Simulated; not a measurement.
# Sc2Ce2Si2, PBE: a self-consistent calculation at fixed positions

Program: an electronic-structure code (development build), plane waves with its own PAW datasets. The cell is strained, with displaced atoms. It was generated, and needn't be a real material.

## Input

Lengths are in Å, energies in eV and positions fractional. Keys for the starting density, mixing and convergence are left out.

```yaml
crystal:
  lattice:
    - [-0.127233, 4.27269, -0.018255]
    - [4.388588, -0.127233, -0.062343]
    - [2.245202, 2.106263, -7.759748]
  atoms:
    - { symbol: Sc, position: [0.51869, 0.002721, 0.996632] }
    - { symbol: Sc, position: [0.992715, 0.485295, 0.995921] }
    - { symbol: Ce, position: [0.316188, 0.318511, 0.336128] }
    - { symbol: Ce, position: [0.650439, 0.684571, 0.65445] }
    - { symbol: Si, position: [0.135694, 0.118976, 0.755131] }
    - { symbol: Si, position: [0.884103, 0.873154, 0.235527] }
kpoints:
  mp_grid: { grid: [5, 4, 3], shift: [0.5, 0.0, 0.0] }
magnetization:
  spin_polarized: false
scf:
  occupations: { method: fermi_dirac }
  lower_state_search: "off"
hamiltonian:
  pseudopotentials: { kind: paw }
  xc: pbe
basis:
  ecutwfc: 420
```

## Result

- Free energy: -18697.5604 eV per cell, -3116.2601 eV per atom (its zero depends on the PAW datasets)
- Energy extrapolated to zero smearing: -18697.2676 eV per cell
- Valence electrons: 54
- k-points at the start of the run: 31
- Spin: not polarised

Electrons near each atom are the smooth valence density's integral over a sphere (radii in Å: Sc 1.40, Ce 1.40, Si 1.40). The spheres may overlap, only waves up to 11 Å⁻¹ are summed, and the values aren't ionic charges.

| Atom | Electrons |
|---|---|
| Sc 1 | 9.64 |
| Sc 2 | 9.63 |
| Ce 3 | 9.31 |
| Ce 4 | 9.31 |
| Si 5 | 3.34 |
| Si 6 | 3.34 |

Long-wave Fourier components of the smooth valence density, as its integral over the cell times exp(-iG·r), in electrons:

| h k l | d, Å | Re | Im |
|---|---|---|---|
| 0 0 1 | 7.717 | 9.29 | 0.15 |
| 0 1 1 | 4.248 | -4.52 | -0.90 |
| 0 1 0 | 4.183 | -2.65 | -0.75 |
| 1 0 1 | 4.123 | -3.15 | 0.35 |
| 1 0 0 | 4.102 | -3.87 | 0.37 |
| 0 0 2 | 3.858 | 5.90 | 0.16 |
| 0 1 2 | 3.385 | 9.04 | -0.45 |
| 1 0 2 | 3.300 | 8.56 | 2.92 |
| 0 1 -1 | 3.288 | 8.49 | -1.12 |
| 1 0 -1 | 3.268 | 8.51 | 2.05 |
| 1 -1 0 | 3.151 | -0.79 | 1.85 |
| 1 1 1 | 2.971 | -1.41 | 0.76 |
| 1 -1 -1 | 2.932 | -16.1 | 0.89 |
| 1 -1 1 | 2.903 | -17.2 | -0.12 |

This state isn't known to be the ground state.
